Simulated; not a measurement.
# Co5Tb, PBE: a self-consistent calculation at fixed positions

Program: an electronic-structure code (development build), plane waves with its own PAW datasets. The cell is a known structure type with other elements put in, at an estimated volume. It was generated, and needn't be a real material.

## Input

Lengths are in Å, energies in eV and positions fractional. Keys for the starting density, mixing and convergence are left out.

```yaml
crystal:
  lattice:
    - [4.965033, 0.0, 0.0]
    - [-2.482516, 4.299844, 0.0]
    - [0.0, 0.0, 4.074968]
  atoms:
    - { symbol: Co, position: [0.5, 0.0, 0.5] }
    - { symbol: Co, position: [0.5, 0.5, 0.5] }
    - { symbol: Co, position: [0.0, 0.5, 0.5] }
    - { symbol: Tb, position: [0.0, 0.0, 0.0] }
    - { symbol: Co, position: [0.3333, 0.6667, 0.0] }
    - { symbol: Co, position: [0.6666, 0.3333, 0.0] }
kpoints:
  mp_grid: { grid: [4, 4, 5], shift: [0.0, 0.0, 0.5] }
magnetization:
  spin_polarized: false
scf:
  occupations: { method: fermi_dirac }
  lower_state_search: "off"
hamiltonian:
  pseudopotentials: { kind: paw }
  xc: pbe
basis:
  ecutwfc: 420
```

## Result

- Free energy: -35568.9854 eV per cell, -5928.1642 eV per atom (its zero depends on the PAW datasets)
- Energy extrapolated to zero smearing: -35568.4013 eV per cell
- Valence electrons: 104
- k-points at the start of the run: 21
- Spin: not polarised

Electrons near each atom are the smooth valence density's integral over a sphere (radii in Å: Co 1.39, Tb 1.40). The spheres may overlap, only waves up to 11 Å⁻¹ are summed, and the values aren't ionic charges.

| Atom | Electrons |
|---|---|
| Co 1 | 16.87 |
| Co 2 | 16.87 |
| Co 3 | 16.87 |
| Tb 4 | 16.88 |
| Co 5 | 16.74 |
| Co 6 | 16.74 |

Long-wave Fourier components of the smooth valence density, as its integral over the cell times exp(-iG·r), in electrons:

| h k l | d, Å | Re | Im |
|---|---|---|---|
| 1 0 0 | 4.300 | -14.5 | 0.00 |
| 1 -1 0 | 4.300 | -14.5 | 0.00 |
| 0 1 0 | 4.300 | -14.5 | 0.00 |
| 0 0 1 | 4.075 | -0.12 | 0.00 |
| 1 0 1 | 2.958 | 11.5 | 0.00 |
| 1 0 -1 | 2.958 | 11.5 | 0.00 |
| 1 -1 1 | 2.958 | 11.5 | 0.00 |
| 1 -1 -1 | 2.958 | 11.5 | 0.00 |
| 0 1 1 | 2.958 | 11.5 | 0.00 |
| 0 1 -1 | 2.958 | 11.5 | 0.00 |
| 2 -1 0 | 2.482 | 21.0 | 0.01 |
| 1 -2 0 | 2.482 | 21.0 | 0.01 |
| 1 1 0 | 2.482 | 21.0 | 0.01 |
| 2 0 0 | 2.150 | 28.6 | -0.01 |

This state isn't known to be the ground state.
